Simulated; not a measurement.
# O2, PBE: a self-consistent calculation at fixed positions

Program: an electronic-structure code (development build), plane waves with its own PAW datasets. The system is an isolated atom, molecule or cluster in a periodic box.

## Input

Lengths are in Å, energies in eV and positions fractional. Keys for the starting density, mixing and convergence are left out.

```yaml
crystal:
  lattice:
    - [9.370091, 0.0, 0.0]
    - [0.0, 7.019491, 0.0]
    - [0.0, 0.0, 10.214201]
  atoms:
    - { symbol: O, position: [0.531112, 0.745875, 0.23282] }
    - { symbol: O, position: [0.47534, 0.87606, 0.107802] }
kpoints:
  mp_grid: { grid: [1, 1, 1], shift: [0.0, 0.0, 0.0] }
magnetization:
  spin_polarized: false
scf:
  occupations: { method: fermi_dirac }
  lower_state_search: "off"
hamiltonian:
  pseudopotentials: { kind: paw }
  xc: pbe
basis:
  ecutwfc: 420
```

## Result

- Free energy: -1126.2938 eV per cell, -563.1469 eV per atom (its zero depends on the PAW datasets)
- Energy extrapolated to zero smearing: -1126.1552 eV per cell
- Valence electrons: 12
- k-points at the start of the run: 1
- Spin: not polarised

Electrons near each atom are the smooth valence density's integral over a sphere (radii in Å: O 0.95). The spheres may overlap, only waves up to 11 Å⁻¹ are summed, and the values aren't ionic charges.

| Atom | Electrons |
|---|---|
| O 1 | 5.13 |
| O 2 | 5.13 |

Long-wave Fourier components of the smooth valence density, as its integral over the cell times exp(-iG·r), in electrons:

| h k l | d, Å | Re | Im |
|---|---|---|---|
| 0 0 1 | 10.214 | 5.15 | -9.41 |
| 1 0 0 | 9.370 | -11.3 | 0.23 |
| 0 1 0 | 7.019 | 3.83 | 9.51 |
| 1 0 1 | 6.905 | -4.35 | 8.35 |
| 1 0 -1 | 6.905 | -5.41 | -9.43 |
| 0 1 1 | 5.785 | 10.7 | 1.27 |
| 0 1 -1 | 5.785 | -4.80 | 5.85 |
| 1 1 0 | 5.618 | -4.10 | -9.60 |
| 1 -1 0 | 5.618 | -3.19 | 8.40 |
| 0 0 2 | 5.107 | -4.03 | -6.29 |
| 1 1 1 | 4.923 | -10.2 | -1.00 |
| 1 1 -1 | 4.923 | 5.22 | -6.64 |
| 1 -1 1 | 4.923 | 3.81 | 4.46 |
| 1 -1 -1 | 4.923 | -10.1 | 1.40 |

This state isn't known to be the ground state.
